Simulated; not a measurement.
# Np2Fe4, HSE06: a self-consistent calculation at fixed positions

Program: an electronic-structure code (development build), plane waves with its own PAW datasets. The cell matches entry 1522347 of the Crystallography Open Database, at 1.020 times its volume per atom.

## Input

Lengths are in Å, energies in eV and positions fractional. Keys for the starting density, mixing and convergence are left out.

```yaml
crystal:
  lattice:
    - [0.0, 3.595485, 3.595485]
    - [3.595485, 0.0, 3.595485]
    - [3.595485, 3.595485, 0.0]
  atoms:
    - { symbol: Np, position: [0.0, 0.0, 0.0], spin: -3.0 }
    - { symbol: Np, position: [0.25, 0.25, 0.25], spin: -3.0 }
    - { symbol: Fe, position: [0.625, 0.625, 0.625], spin: -4.0 }
    - { symbol: Fe, position: [0.125, 0.625, 0.625], spin: -4.0 }
    - { symbol: Fe, position: [0.625, 0.625, 0.125], spin: 4.0 }
    - { symbol: Fe, position: [0.625, 0.125, 0.625], spin: -4.0 }
kpoints:
  mp_grid: { grid: [4, 4, 4], shift: [0, 0, 0] }
magnetization:
  spin_polarized: true
scf:
  occupations: { method: gaussian, width: 0.1859 }
hamiltonian:
  pseudopotentials: { kind: paw }
  xc: hse06
basis:
  ecutwfc: 420
```

## Result

- Free energy: -47041.2554 eV per cell, -7840.2092 eV per atom (its zero depends on the PAW datasets)
- Energy extrapolated to zero smearing: -47041.2185 eV per cell
- Valence electrons: 94
- k-points at the start of the run: 13
- Spin: collinear
- Total spin moment of the cell: about -0.6 μB

Electrons near each atom are the smooth valence density's integral over a sphere (radii in Å: Np 1.40, Fe 1.40). The spheres may overlap, only waves up to 11 Å⁻¹ are summed, and the values aren't ionic charges. The spin moments are the program's own, from other spheres that don't overlap.

| Atom | Electrons | Spin moment, μB |
|---|---|---|
| Np 1 | 12.37 | 4.09 |
| Np 2 | 12.37 | 4.09 |
| Fe 3 | 15.88 | -2.81 |
| Fe 4 | 15.88 | -2.81 |
| Fe 5 | 15.87 | -2.84 |
| Fe 6 | 15.88 | -2.81 |

Long-wave Fourier components of the smooth valence density, as the integral over the cell of the density times exp(-iG·r), in electrons:

| h k l | d, Å | Re | Im |
|---|---|---|---|
| 0 0 1 | 4.152 | -9.32 | 9.32 |
| 0 1 0 | 4.152 | -9.31 | 9.31 |
| 1 0 0 | 4.152 | -9.31 | 9.31 |
| 1 1 1 | 4.152 | -9.31 | -9.31 |
| 0 1 -1 | 2.542 | 10.0 | 0.00 |
| 1 0 -1 | 2.542 | 10.0 | 0.00 |
| 1 1 2 | 2.542 | 10.0 | 0.00 |
| 1 -1 0 | 2.542 | 9.98 | 0.00 |
| 1 2 1 | 2.542 | 9.98 | 0.00 |
| 2 1 1 | 2.542 | 9.98 | 0.00 |
| 0 1 2 | 2.168 | 16.2 | 16.2 |
| 0 2 1 | 2.168 | 16.2 | 16.2 |
| 1 0 2 | 2.168 | 16.2 | 16.2 |
| 1 1 -1 | 2.168 | 16.2 | -16.2 |

This state isn't known to be the ground state. An open f shell has many self-consistent states, and a run often ends in a higher one.
